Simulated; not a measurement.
# S4Cs2Co2, r2SCAN +U: a self-consistent calculation at fixed positions

Program: an electronic-structure code (development build), plane waves with its own PAW datasets. The cell is a known structure type with other elements put in, then strained and with its atoms displaced. It was generated, and needn't be a real material.

## Input

Lengths are in Å, energies in eV and positions fractional. Keys for the starting density, mixing and convergence are left out.

```yaml
crystal:
  lattice:
    - [-0.034257, 0.003956, 5.417506]
    - [7.150935, -0.020764, -0.045065]
    - [3.57524, 5.986302, -2.726936]
  atoms:
    - { symbol: S, position: [0.975918, 0.25124, 0.016776] }
    - { symbol: S, position: [0.992636, 0.7413, 0.997023] }
    - { symbol: Cs, position: [0.383871, 0.670572, 0.6868] }
    - { symbol: Cs, position: [0.64988, 0.357373, 0.323107] }
    - { symbol: Co, position: [0.24375, 0.02446, 0.996778] }
    - { symbol: Co, position: [0.773606, 0.973163, 0.011119] }
    - { symbol: S, position: [0.632906, 0.829849, 0.317949] }
    - { symbol: S, position: [0.331939, 0.158806, 0.717535] }
kpoints:
  mp_grid: { grid: [4, 3, 3], shift: [0.0, 0.5, 0.5] }
magnetization:
  spin_polarized: false
scf:
  occupations: { method: fermi_dirac }
  lower_state_search: "off"
hamiltonian:
  pseudopotentials: { kind: paw }
  xc: r2scan
  hubbard:
    projectors: all-electron-ortho-atomic
    sites: [{ species: Co, l: d, u_eff: 5.45 }]
basis:
  ecutwfc: 500
```

## Result

- Free energy: -25255.4565 eV per cell, -3156.9321 eV per atom (its zero depends on the PAW datasets)
- Energy extrapolated to zero smearing: -25255.4303 eV per cell
- Valence electrons: 76
- k-points at the start of the run: 19
- Spin: not polarised

Electrons near each atom are the smooth valence density's integral over a sphere (radii in Å: S 1.32, Cs 1.40, Co 1.39). The spheres may overlap, only waves up to 11 Å⁻¹ are summed, and the values aren't ionic charges.

| Atom | Electrons |
|---|---|
| S 1 | 5.26 |
| S 2 | 5.32 |
| Cs 3 | 6.70 |
| Cs 4 | 6.68 |
| Co 5 | 16.81 |
| Co 6 | 16.70 |
| S 7 | 5.27 |
| S 8 | 5.38 |

Eigenvalues of the Hubbard occupation matrices (for one spin):

- Co 5 3d: 0.32 0.58 0.94 0.97 0.99
- Co 6 3d: 0.35 0.54 0.94 0.98 0.99

Long-wave Fourier components of the smooth valence density, as its integral over the cell times exp(-iG·r), in electrons:

| h k l | d, Å | Re | Im |
|---|---|---|---|
| 0 1 0 | 6.158 | 28.3 | 1.12 |
| 0 1 1 | 6.127 | 29.6 | -0.26 |
| 0 0 1 | 5.999 | 32.3 | -0.69 |
| 1 0 0 | 4.940 | -1.12 | 0.99 |
| 1 0 -1 | 4.935 | 0.58 | 0.36 |
| 1 -1 -1 | 4.344 | 6.70 | -1.70 |
| 1 1 0 | 4.292 | -0.09 | -2.99 |
| 0 2 1 | 3.575 | 33.5 | -2.20 |
| 1 -1 0 | 3.526 | 6.98 | -0.18 |
| 1 -1 -2 | 3.511 | 0.00 | -0.04 |
| 0 1 -1 | 3.499 | 27.7 | -0.53 |
| 1 1 -1 | 3.494 | -4.17 | 1.47 |
| 1 1 1 | 3.487 | -1.42 | 0.55 |
| 0 1 2 | 3.482 | 27.4 | -1.02 |

A later search on this cell and these settings reached a state 5.3 meV per atom lower, so the state above isn't the ground state.
